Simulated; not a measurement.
# O4AsB, r2SCAN: a self-consistent calculation at fixed positions

Program: an electronic-structure code (development build), plane waves with its own PAW datasets. The cell is strained, with displaced atoms. It was generated, and needn't be a real material.

## Input

Lengths are in Å, energies in eV and positions fractional. Keys for the starting density, mixing and convergence are left out.

```yaml
crystal:
  lattice:
    - [-0.009832, 4.452746, -0.010656]
    - [4.526311, -0.009832, -0.014207]
    - [2.269077, 2.229586, -3.39825]
  atoms:
    - { symbol: O, position: [0.415267, 0.297745, 0.716326] }
    - { symbol: O, position: [0.70291, 0.131743, 0.249915] }
    - { symbol: O, position: [0.833867, 0.949469, 0.733421] }
    - { symbol: O, position: [0.059611, 0.584959, 0.244526] }
    - { symbol: As, position: [0.00104, 0.993186, 0.989866] }
    - { symbol: B, position: [0.78842, 0.265359, 0.503096] }
kpoints:
  mp_grid: { grid: [5, 5, 5], shift: [0.0, 0.0, 0.5] }
magnetization:
  spin_polarized: false
scf:
  occupations: { method: fermi_dirac, width: 0.0731 }
  lower_state_search: "off"
hamiltonian:
  pseudopotentials: { kind: paw }
  xc: r2scan
basis:
  ecutwfc: 500
```

## Result

- Free energy: -7295.2474 eV per cell, -1215.8746 eV per atom (its zero depends on the PAW datasets)
- Energy extrapolated to zero smearing: -7295.2474 eV per cell
- Valence electrons: 42
- k-points at the start of the run: 63
- Spin: not polarised

Electrons near each atom are the smooth valence density's integral over a sphere (radii in Å: O 0.95, As 1.40, B 1.15). The spheres may overlap, only waves up to 11 Å⁻¹ are summed, and the values aren't ionic charges.

| Atom | Electrons |
|---|---|
| O 1 | 5.88 |
| O 2 | 5.81 |
| O 3 | 5.93 |
| O 4 | 5.96 |
| As 5 | 16.25 |
| B 6 | 4.90 |

Long-wave Fourier components of the smooth valence density, as its integral over the cell times exp(-iG·r), in electrons:

| h k l | d, Å | Re | Im |
|---|---|---|---|
| 0 1 1 | 3.774 | 12.7 | 7.71 |
| 0 1 0 | 3.752 | 13.1 | -5.38 |
| 1 0 1 | 3.729 | 12.4 | -5.65 |
| 1 0 0 | 3.712 | 12.6 | 6.06 |
| 0 0 1 | 3.386 | 7.80 | 0.55 |
| 1 -1 0 | 3.181 | 7.01 | 0.97 |
| 1 1 1 | 3.167 | 7.63 | 0.55 |
| 1 1 2 | 2.322 | 11.5 | -11.4 |
| 1 -1 -1 | 2.320 | 6.80 | -13.0 |
| 1 -1 1 | 2.317 | 8.81 | 12.5 |
| 1 1 0 | 2.304 | 8.26 | 13.1 |
| 0 2 1 | 2.263 | -1.70 | -1.14 |
| 2 0 1 | 2.226 | -1.93 | -0.70 |
| 0 1 2 | 2.025 | 4.66 | 3.16 |

This state isn't known to be the ground state.
